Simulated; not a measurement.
# Cu2Sc2O4, PBE: a self-consistent calculation at fixed positions

Program: an electronic-structure code (development build), plane waves with its own PAW datasets. The cell is strained, with displaced atoms. It was generated, and needn't be a real material.

## Input

Lengths are in Å, energies in eV and positions fractional. Keys for the starting density, mixing and convergence are left out.

```yaml
crystal:
  lattice:
    - [3.265597, 0.00659, -0.000846]
    - [-1.627091, 2.81782, -0.003621]
    - [-0.002991, -0.01651, 11.486633]
  atoms:
    - { symbol: Cu, position: [0.301068, 0.671498, 0.237347] }
    - { symbol: Cu, position: [0.640697, 0.331136, 0.757009] }
    - { symbol: Sc, position: [0.02604, 0.991299, 0.007878] }
    - { symbol: Sc, position: [0.917515, 0.975716, 0.486626] }
    - { symbol: O, position: [0.40708, 0.727753, 0.095683] }
    - { symbol: O, position: [0.708913, 0.30101, 0.587479] }
    - { symbol: O, position: [0.277346, 0.611211, 0.415892] }
    - { symbol: O, position: [0.618304, 0.303951, 0.892507] }
kpoints:
  mp_grid: { grid: [6, 6, 2], shift: [0.5, 0.0, 0.0] }
magnetization:
  spin_polarized: false
scf:
  occupations: { method: fermi_dirac }
  lower_state_search: "off"
hamiltonian:
  pseudopotentials: { kind: paw }
  xc: pbe
basis:
  ecutwfc: 420
```

## Result

- Free energy: -19798.0012 eV per cell, -2474.7502 eV per atom (its zero depends on the PAW datasets)
- Energy extrapolated to zero smearing: -19797.9998 eV per cell
- Valence electrons: 84
- k-points at the start of the run: 36
- Spin: not polarised

Electrons near each atom are the smooth valence density's integral over a sphere (radii in Å: Cu 1.40, Sc 1.40, O 0.95). The spheres may overlap, only waves up to 11 Å⁻¹ are summed, and the values aren't ionic charges.

| Atom | Electrons |
|---|---|
| Cu 1 | 19.18 |
| Cu 2 | 19.65 |
| Sc 3 | 9.82 |
| Sc 4 | 10.29 |
| O 5 | 5.87 |
| O 6 | 5.71 |
| O 7 | 5.77 |
| O 8 | 5.89 |

Long-wave Fourier components of the smooth valence density, as its integral over the cell times exp(-iG·r), in electrons:

| h k l | d, Å | Re | Im |
|---|---|---|---|
| 0 0 1 | 11.487 | 1.60 | -0.82 |
| 0 0 2 | 5.743 | -8.10 | -0.47 |
| 0 0 3 | 3.829 | -8.70 | -3.62 |
| 0 0 4 | 2.872 | 27.3 | 1.93 |
| 1 0 0 | 2.831 | -11.0 | -0.05 |
| 1 -1 0 | 2.821 | -12.8 | -0.66 |
| 0 1 0 | 2.821 | -8.38 | 0.26 |
| 1 0 -1 | 2.750 | 27.1 | 1.27 |
| 1 0 1 | 2.748 | -34.9 | -9.27 |
| 0 1 -1 | 2.741 | -31.1 | 1.88 |
| 1 -1 1 | 2.741 | 32.1 | -1.31 |
| 1 -1 -1 | 2.739 | -29.3 | -7.10 |
| 0 1 1 | 2.738 | 34.3 | 0.72 |
| 1 0 -2 | 2.541 | 21.1 | 2.94 |

This state isn't known to be the ground state.
